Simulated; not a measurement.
# Mn4O8Na2, PBEsol: a self-consistent calculation at fixed positions

Program: an electronic-structure code (development build), plane waves with its own PAW datasets. The cell is a known structure type with other elements put in, at an estimated volume. It was generated, and needn't be a real material.

## Input

Lengths are in Å, energies in eV and positions fractional. Keys for the starting density, mixing and convergence are left out.

```yaml
crystal:
  lattice:
    - [0.0, 5.69652807, 0.0]
    - [4.09227457, -2.84826453, 4.25870986]
    - [2.54112215, 0.0, -4.25870986]
  atoms:
    - { symbol: Mn, position: [0.6153, 0.4974, 0.2698] }
    - { symbol: Mn, position: [0.1179, 0.5026, 0.2302] }
    - { symbol: Mn, position: [0.3847, 0.5026, 0.7302] }
    - { symbol: Mn, position: [0.8821, 0.4974, 0.7698] }
    - { symbol: O, position: [0.4762, 0.7044, 0.4824] }
    - { symbol: O, position: [0.7718, 0.2956, 0.0176] }
    - { symbol: O, position: [0.5238, 0.2956, 0.5176] }
    - { symbol: O, position: [0.2282, 0.7044, 0.9824] }
    - { symbol: O, position: [0.2894, 0.3228, 0.0318] }
    - { symbol: O, position: [0.9666, 0.6772, 0.4682] }
    - { symbol: O, position: [0.7106, 0.6772, 0.9682] }
    - { symbol: O, position: [0.0334, 0.3228, 0.5318] }
    - { symbol: Na, position: [0.301, 0.0, 0.75] }
    - { symbol: Na, position: [0.699, 0.0, 0.25] }
kpoints:
  mp_grid: { grid: [4, 3, 4], shift: [0.0, 0.0, 0.0] }
magnetization:
  spin_polarized: false
scf:
  occupations: { method: tetrahedron }
  lower_state_search: "off"
hamiltonian:
  pseudopotentials: { kind: paw }
  xc: pbesol
basis:
  ecutwfc: 420
```

## Result

- Free energy: -22914.1695 eV per cell, -1636.7264 eV per atom (its zero depends on the PAW datasets)
- Valence electrons: 126
- k-points at the start of the run: 26
- Spin: not polarised

Electrons near each atom are the smooth valence density's integral over a sphere (radii in Å: Mn 1.40, O 0.95, Na 1.40). The spheres may overlap, only waves up to 11 Å⁻¹ are summed, and the values aren't ionic charges.

| Atom | Electrons |
|---|---|
| Mn 1 | 15.49 |
| Mn 2 | 15.49 |
| Mn 3 | 15.49 |
| Mn 4 | 15.49 |
| O 5 | 5.62 |
| O 6 | 5.62 |
| O 7 | 5.62 |
| O 8 | 5.62 |
| O 9 | 5.65 |
| O 10 | 5.65 |
| O 11 | 5.65 |
| O 12 | 5.65 |
| Na 13 | 8.40 |
| Na 14 | 8.40 |

Long-wave Fourier components of the smooth valence density, as the integral over the cell of the density times exp(-iG·r), in electrons:

| h k l | d, Å | Re | Im |
|---|---|---|---|
| 0 1 0 | 5.696 | -52.9 | 0.00 |
| 1 0 0 | 5.095 | -6.47 | 0.00 |
| 1 -1 0 | 5.095 | -6.47 | 0.00 |
| 1 -1 1 | 3.713 | 9.38 | 0.00 |
| 1 0 -1 | 3.713 | -9.37 | 0.00 |
| 1 0 1 | 3.298 | 15.5 | 0.00 |
| 1 -1 -1 | 3.298 | -15.5 | 0.00 |
| 1 -2 0 | 3.160 | -4.06 | 0.00 |
| 1 1 0 | 3.160 | -4.06 | 0.00 |
| 1 -2 1 | 2.952 | 15.3 | 0.00 |
| 1 1 -1 | 2.952 | -15.3 | 0.00 |
| 2 -1 0 | 2.848 | -15.2 | 0.00 |
| 0 2 0 | 2.848 | 27.8 | 0.00 |
| 2 0 0 | 2.548 | -5.83 | 0.00 |

This state isn't known to be the ground state. Spin polarisation was switched off, and a magnetic state may lie much lower.
